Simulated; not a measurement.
# HgC4F6, PBE: a self-consistent calculation at fixed positions

Program: an electronic-structure code (development build), plane waves with its own PAW datasets. The cell is a slab in vacuum. It was generated, and needn't be a real material.

## Input

Lengths are in Å, energies in eV and positions fractional. Keys for the starting density, mixing and convergence are left out.

```yaml
crystal:
  lattice:
    - [6.832407, 0.0, 0.0]
    - [1.666788, -7.260323, 0.0]
    - [0.0, 0.0, 11.670023]
  atoms:
    - { symbol: Hg, position: [0.370199, 0.619143, 0.232815] }
    - { symbol: C, position: [0.837068, 0.976179, 0.09628] }
    - { symbol: C, position: [0.464649, 0.72171, 0.087681] }
    - { symbol: F, position: [0.942083, 0.793299, 0.138291] }
    - { symbol: F, position: [0.3439, 0.901246, 0.046845] }
    - { symbol: C, position: [0.668332, 0.052555, 0.162379] }
    - { symbol: C, position: [0.599251, 0.665395, 0.006653] }
    - { symbol: F, position: [0.603931, 0.000692, 0.255278] }
    - { symbol: F, position: [0.073438, 0.283258, 0.197882] }
    - { symbol: F, position: [0.5518, 0.237741, 0.145882] }
    - { symbol: F, position: [0.721531, 0.469692, 0.029208] }
kpoints:
  mp_grid: { grid: [3, 3, 1], shift: [0.0, 0.0, 0.0] }
magnetization:
  spin_polarized: false
scf:
  occupations: { method: fermi_dirac }
  lower_state_search: "off"
hamiltonian:
  pseudopotentials: { kind: paw }
  xc: pbe
basis:
  ecutwfc: 420
```

## Result

- Free energy: -19649.7782 eV per cell, -1786.3435 eV per atom (its zero depends on the PAW datasets)
- Energy extrapolated to zero smearing: -19649.5662 eV per cell
- Valence electrons: 78
- k-points at the start of the run: 5
- Spin: not polarised

Electrons near each atom are the smooth valence density's integral over a sphere (radii in Å: Hg 1.40, C 1.06, F 0.96). The spheres may overlap, only waves up to 11 Å⁻¹ are summed, and the values aren't ionic charges.

| Atom | Electrons |
|---|---|
| Hg 1 | 18.50 |
| C 2 | 3.99 |
| C 3 | 4.37 |
| F 4 | 6.67 |
| F 5 | 6.67 |
| C 6 | 5.17 |
| C 7 | 4.04 |
| F 8 | 6.90 |
| F 9 | 6.44 |
| F 10 | 6.71 |
| F 11 | 6.62 |

Long-wave Fourier components of the smooth valence density, as its integral over the cell times exp(-iG·r), in electrons:

| h k l | d, Å | Re | Im |
|---|---|---|---|
| 0 0 1 | 11.670 | 38.5 | -54.0 |
| 0 1 0 | 7.260 | -2.40 | 13.8 |
| 1 0 0 | 6.659 | -22.2 | 0.78 |
| 0 1 1 | 6.165 | 7.52 | 8.56 |
| 0 1 -1 | 6.165 | -6.90 | 6.15 |
| 0 0 2 | 5.835 | -15.2 | -35.4 |
| 1 0 1 | 5.784 | -13.1 | 21.3 |
| 1 0 -1 | 5.784 | -3.89 | -8.18 |
| 1 1 0 | 5.567 | 12.8 | -0.35 |
| 1 1 1 | 5.025 | 14.5 | -17.0 |
| 1 1 -1 | 5.025 | -4.07 | 2.07 |
| 0 1 2 | 4.548 | 4.94 | -2.07 |
| 0 1 -2 | 4.548 | -0.01 | 4.95 |
| 1 -1 0 | 4.438 | -5.39 | 14.9 |

This state isn't known to be the ground state.
